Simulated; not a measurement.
# CIr2, r2SCAN with spin-orbit coupling: a self-consistent calculation at fixed positions

Program: an electronic-structure code (development build), plane waves with its own PAW datasets. The cell is a known structure type with other elements put in, at an estimated volume. It was generated, and needn't be a real material.

## Input

Lengths are in Å, energies in eV and positions fractional. Keys for the starting density, mixing and convergence are left out.

```yaml
crystal:
  lattice:
    - [0.0, 2.53356, 2.53356]
    - [2.53356, 0.0, 2.53356]
    - [2.53356, 2.53356, 0.0]
  atoms:
    - { symbol: C, position: [0.0, 0.0, 0.0] }
    - { symbol: Ir, position: [0.25, 0.25, 0.25] }
    - { symbol: Ir, position: [0.75, 0.75, 0.75] }
kpoints:
  mp_grid: { grid: [6, 6, 6], shift: [0.0, 0.0, 0.0] }
magnetization:
  noncollinear: true
  spin_orbit: true
scf:
  occupations: { method: gaussian, width: 0.0131 }
hamiltonian:
  pseudopotentials: { kind: paw_fr }
  xc: r2scan
basis:
  ecutwfc: 500
```

## Result

- Free energy: -24095.5955 eV per cell, -8031.8652 eV per atom (its zero depends on the PAW datasets)
- Energy extrapolated to zero smearing: -24095.5954 eV per cell
- Valence electrons: 38
- k-points at the start of the run: 16
- Spin: spinor wavefunctions, with every site's spin moment under 0.01 μB

Electrons near each atom are the smooth valence density's integral over a sphere (radii in Å: C 1.06, Ir 1.40). The spheres may overlap, only waves up to 11 Å⁻¹ are summed, and the values aren't ionic charges.

| Atom | Electrons |
|---|---|
| C 1 | 4.02 |
| Ir 2 | 16.80 |
| Ir 3 | 16.80 |

Long-wave Fourier components of the smooth valence density, as its integral over the cell times exp(-iG·r), in electrons:

| h k l | d, Å | Re | Im |
|---|---|---|---|
| 0 0 1 | 2.925 | 2.19 | 0.00 |
| 0 1 0 | 2.925 | 2.19 | 0.00 |
| 1 0 0 | 2.925 | 2.19 | 0.00 |
| 1 1 1 | 2.925 | 2.19 | 0.00 |
| 0 1 1 | 2.534 | -14.7 | 0.00 |
| 1 0 1 | 2.534 | -14.7 | 0.00 |
| 1 1 0 | 2.534 | -14.7 | 0.00 |
| 0 1 -1 | 1.792 | 9.98 | 0.00 |
| 1 0 -1 | 1.792 | 9.98 | 0.00 |
| 1 1 2 | 1.792 | 9.98 | 0.00 |
| 1 2 1 | 1.792 | 9.98 | 0.00 |
| 1 -1 0 | 1.792 | 9.98 | 0.00 |
| 2 1 1 | 1.792 | 9.98 | 0.00 |
| 0 1 2 | 1.528 | 0.40 | 0.00 |

This state isn't known to be the ground state.
